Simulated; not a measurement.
# Be2Au2, PBE0: a self-consistent calculation at fixed positions

Program: an electronic-structure code (development build), plane waves with its own PAW datasets. The cell is a known structure type with other elements put in, at an estimated volume. It was generated, and needn't be a real material.

## Input

Lengths are in Å, energies in eV and positions fractional. Keys for the starting density, mixing and convergence are left out.

```yaml
crystal:
  lattice:
    - [3.296468, 0.0, 0.0]
    - [-1.648234, 2.854828, 0.0]
    - [0.0, 0.0, 5.350301]
  atoms:
    - { symbol: Be, position: [0.33333, 0.66667, 0.0] }
    - { symbol: Be, position: [0.66666, 0.33333, 0.5] }
    - { symbol: Au, position: [0.33333, 0.66667, 0.3777] }
    - { symbol: Au, position: [0.66666, 0.33333, 0.8777] }
kpoints:
  mp_grid: { grid: [4, 4, 2], shift: [0, 0, 0] }
magnetization:
  spin_polarized: false
scf:
  occupations: { method: fermi_dirac }
hamiltonian:
  pseudopotentials: { kind: paw }
  xc: pbe0
basis:
  ecutwfc: 420
```

## Result

The hybrid ran on the mesh above. Its free energy and density were then corrected to a 6×6×4 mesh, by adding the change that a PBE run showed between the two meshes.

- Free energy: -26480.4964 eV per cell, -6620.1241 eV per atom (its zero depends on the PAW datasets)
- Valence electrons: 42
- k-points at the start of the run: 8
- Spin: not polarised

Electrons near each atom are the smooth valence density's integral over a sphere (radii in Å: Be 1.31, Au 1.40). The spheres may overlap, only waves up to 11 Å⁻¹ are summed, and the values aren't ionic charges.

| Atom | Electrons |
|---|---|
| Be 1 | 3.98 |
| Be 2 | 3.98 |
| Au 3 | 18.38 |
| Au 4 | 18.38 |

Long-wave Fourier components of the smooth valence density, as its integral over the cell times exp(-iG·r), in electrons:

| h k l | d, Å | Re | Im |
|---|---|---|---|
| 0 1 0 | 2.855 | -11.7 | 0.00 |
| 1 0 0 | 2.855 | -11.7 | 0.00 |
| 1 -1 0 | 2.855 | -11.7 | 0.00 |
| 0 0 2 | 2.675 | 1.60 | 20.9 |
| 0 1 1 | 2.519 | 11.7 | -11.5 |
| 0 1 -1 | 2.519 | -11.7 | -11.5 |
| 1 0 1 | 2.519 | -11.7 | 11.5 |
| 1 0 -1 | 2.519 | 11.7 | 11.5 |
| 1 -1 1 | 2.519 | 11.7 | -11.5 |
| 1 -1 -1 | 2.519 | -11.7 | -11.5 |
| 0 1 2 | 1.952 | -0.27 | -6.77 |
| 0 1 -2 | 1.952 | -0.27 | 6.77 |
| 1 0 2 | 1.952 | -0.27 | -6.77 |
| 1 0 -2 | 1.952 | -0.27 | 6.77 |

This state isn't known to be the ground state.
